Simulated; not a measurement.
# Os2I, B3LYP: a self-consistent calculation at fixed positions

Program: an electronic-structure code (development build), plane waves with its own PAW datasets. The cell is a known structure type with other elements put in, then strained and with its atoms displaced. It was generated, and needn't be a real material.

## Input

Lengths are in Å, energies in eV and positions fractional. Keys for the starting density, mixing and convergence are left out.

```yaml
crystal:
  lattice:
    - [4.166269, 0.00448, 0.009099]
    - [-2.079255, 3.602084, -0.009103]
    - [0.0102, -0.005894, 4.655051]
  atoms:
    - { symbol: Os, position: [0.345585, 0.673659, 0.495125], spin: 2.0 }
    - { symbol: Os, position: [0.672619, 0.332346, 0.494648], spin: 2.0 }
    - { symbol: I, position: [0.020969, 0.008303, 0.999492] }
kpoints:
  mp_grid: { grid: [5, 5, 4], shift: [0, 0, 0] }
magnetization:
  spin_polarized: true
scf:
  occupations: { method: fermi_dirac, width: 0.0598 }
hamiltonian:
  pseudopotentials: { kind: paw }
  xc: b3lyp
basis:
  ecutwfc: 420
```

## Result

- Free energy: -30317.8413 eV per cell, -10105.9471 eV per atom (its zero depends on the PAW datasets)
- Energy extrapolated to zero smearing: -30317.8392 eV per cell
- Valence electrons: 49
- k-points at the start of the run: 51
- Spin: collinear
- Total spin moment of the cell: about -0.1 μB

Electrons near each atom are the smooth valence density's integral over a sphere (radii in Å: Os 1.40, I 1.40). The spheres may overlap, only waves up to 11 Å⁻¹ are summed, and the values aren't ionic charges. The spin moments are the program's own, from other spheres that don't overlap.

| Atom | Electrons | Spin moment, μB |
|---|---|---|
| Os 1 | 15.02 | -0.05 |
| Os 2 | 15.02 | -0.05 |
| I 3 | 14.93 | -0.01 |

Long-wave Fourier components of the smooth valence density, as its integral over the cell times exp(-iG·r), in electrons:

| h k l | d, Å | Re | Im |
|---|---|---|---|
| 0 0 1 | 4.655 | -11.4 | -0.75 |
| 1 0 0 | 3.611 | 0.38 | -0.88 |
| 0 1 0 | 3.604 | 1.29 | -0.41 |
| 1 -1 0 | 3.604 | 0.70 | -0.50 |
| 1 -1 1 | 2.857 | 18.3 | -0.79 |
| 1 0 1 | 2.856 | 18.5 | -1.46 |
| 0 1 -1 | 2.853 | 17.8 | -0.95 |
| 1 0 -1 | 2.849 | 18.3 | -2.08 |
| 0 1 1 | 2.846 | 17.7 | -0.36 |
| 1 -1 -1 | 2.843 | 18.2 | -1.40 |
| 0 0 2 | 2.328 | 21.0 | 0.89 |
| 1 1 0 | 2.083 | 17.7 | -2.08 |
| 2 -1 0 | 2.083 | 17.7 | -2.48 |
| 1 -2 0 | 2.079 | 17.8 | -0.40 |

This state isn't known to be the ground state.
